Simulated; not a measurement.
# AgGdPdH3Eu, r2SCAN: a self-consistent calculation at fixed positions

Program: an electronic-structure code (development build), plane waves with its own PAW datasets. The cell is a stack of two films. It was generated, and needn't be a real material.

## Input

Lengths are in Å, energies in eV and positions fractional. Keys for the starting density, mixing and convergence are left out.

```yaml
crystal:
  lattice:
    - [3.672412, 0.021764, 0.043043]
    - [-0.021764, -3.681466, -0.023827]
    - [0.097254, 0.053837, 8.364589]
  atoms:
    - { symbol: Ag, position: [0.144337, 0.96303, 0.078298] }
    - { symbol: Gd, position: [0.664694, 0.462529, 0.314494] }
    - { symbol: Pd, position: [0.376599, 0.65942, 0.589833] }
    - { symbol: H, position: [0.421078, 0.174965, 0.587161] }
    - { symbol: H, position: [0.921112, 0.694944, 0.598245] }
    - { symbol: H, position: [0.438166, 0.698536, 0.830476] }
    - { symbol: Eu, position: [0.936503, 0.195244, 0.825149] }
kpoints:
  mp_grid: { grid: [5, 5, 2], shift: [0.0, 0.5, 0.0] }
magnetization:
  spin_polarized: false
scf:
  occupations: { method: fermi_dirac, width: 0.0205 }
  lower_state_search: standard
hamiltonian:
  pseudopotentials: { kind: paw }
  xc: r2scan
basis:
  ecutwfc: 500
```

## Result

- Free energy: -32749.8077 eV per cell, -4678.5440 eV per atom (its zero depends on the PAW datasets)
- Energy extrapolated to zero smearing: -32749.8000 eV per cell
- Valence electrons: 75
- k-points at the start of the run: 26
- Spin: not polarised

Electrons near each atom are the smooth valence density's integral over a sphere (radii in Å: Ag 1.40, Gd 1.40, Pd 1.40, H 0.66, Eu 1.40). The spheres may overlap, only waves up to 11 Å⁻¹ are summed, and the values aren't ionic charges.

| Atom | Electrons |
|---|---|
| Ag 1 | 18.21 |
| Gd 2 | 15.88 |
| Pd 3 | 17.60 |
| H 4 | 0.66 |
| H 5 | 0.68 |
| H 6 | 0.62 |
| Eu 7 | 14.86 |

Long-wave Fourier components of the smooth valence density, as its integral over the cell times exp(-iG·r), in electrons:

| h k l | d, Å | Re | Im |
|---|---|---|---|
| 0 0 1 | 8.362 | 0.92 | 1.09 |
| 0 0 2 | 4.181 | -1.43 | -7.08 |
| 0 1 0 | 3.681 | -1.54 | 1.89 |
| 1 0 0 | 3.671 | 2.71 | -6.11 |
| 1 0 1 | 3.391 | 27.0 | 0.64 |
| 0 1 -1 | 3.385 | 22.0 | -12.8 |
| 0 1 1 | 3.353 | 24.8 | -6.02 |
| 1 0 -1 | 3.333 | 16.1 | -8.68 |
| 1 0 2 | 2.791 | -23.9 | -13.0 |
| 0 0 3 | 2.788 | 2.40 | 2.22 |
| 0 1 -2 | 2.780 | -9.63 | 20.7 |
| 0 1 2 | 2.746 | 27.1 | 2.55 |
| 1 0 -2 | 2.728 | 22.6 | -19.3 |
| 1 -1 0 | 2.615 | 5.06 | -1.14 |

This state isn't known to be the ground state.
